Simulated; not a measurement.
# K2F4, a composed functional: a self-consistent calculation at fixed positions

Program: an electronic-structure code (development build), plane waves with its own PAW datasets. The cell is a known structure type with other elements put in, then strained and with its atoms displaced. It was generated, and needn't be a real material.

## Input

Lengths are in Å, energies in eV and positions fractional. Keys for the starting density, mixing and convergence are left out.

```yaml
crystal:
  lattice:
    - [5.943449, 0.036838, -0.004297]
    - [0.036838, 5.971531, 0.074432]
    - [-0.002934, 0.050824, 4.050742]
  atoms:
    - { symbol: K, position: [0.994909, 0.995742, 0.017888] }
    - { symbol: K, position: [0.488664, 0.484798, 0.475896] }
    - { symbol: F, position: [0.286429, 0.272241, 0.004468] }
    - { symbol: F, position: [0.191131, 0.819218, 0.495592] }
    - { symbol: F, position: [0.682845, 0.695599, 0.992272] }
    - { symbol: F, position: [0.794245, 0.205519, 0.482918] }
kpoints:
  mp_grid: { grid: [3, 3, 5], shift: [0.0, 0.5, 0.5] }
magnetization:
  spin_polarized: false
scf:
  occupations: { method: methfessel_paxton, width: 0.0114 }
  lower_state_search: "off"
hamiltonian:
  pseudopotentials: { kind: paw }
  xc: { exchange: { b88: 0.19, slater: 0.81 }, correlation: lyp }
basis:
  ecutwfc: 420
```

## Result

- Free energy: -6137.3738 eV per cell, -1022.8956 eV per atom (its zero depends on the PAW datasets)
- Energy extrapolated to zero smearing: -6137.3736 eV per cell
- Valence electrons: 46
- k-points at the start of the run: 23
- Spin: not polarised

Electrons near each atom are the smooth valence density's integral over a sphere (radii in Å: K 1.40, F 0.96). The spheres may overlap, only waves up to 11 Å⁻¹ are summed, and the values aren't ionic charges.

| Atom | Electrons |
|---|---|
| K 1 | 7.88 |
| K 2 | 7.85 |
| F 3 | 6.45 |
| F 4 | 6.45 |
| F 5 | 6.44 |
| F 6 | 6.45 |

Long-wave Fourier components of the smooth valence density, as its integral over the cell times exp(-iG·r), in electrons:

| h k l | d, Å | Re | Im |
|---|---|---|---|
| 0 1 0 | 5.970 | 1.54 | -1.20 |
| 1 0 0 | 5.943 | 0.02 | -0.51 |
| 1 1 0 | 4.238 | 14.9 | -1.02 |
| 1 -1 0 | 4.186 | 15.6 | -1.37 |
| 0 0 1 | 4.050 | 0.06 | -2.35 |
| 0 1 1 | 3.391 | 3.40 | 0.58 |
| 1 0 -1 | 3.349 | 3.72 | 0.16 |
| 1 0 1 | 3.344 | 3.69 | -0.01 |
| 0 1 -1 | 3.313 | 5.14 | 0.75 |
| 0 2 0 | 2.985 | -7.41 | 0.58 |
| 2 0 0 | 2.972 | -6.94 | -1.38 |
| 1 1 1 | 2.953 | -19.1 | -4.02 |
| 1 -1 -1 | 2.938 | 18.7 | 1.74 |
| 1 1 -1 | 2.904 | -19.6 | 0.11 |

This state isn't known to be the ground state.
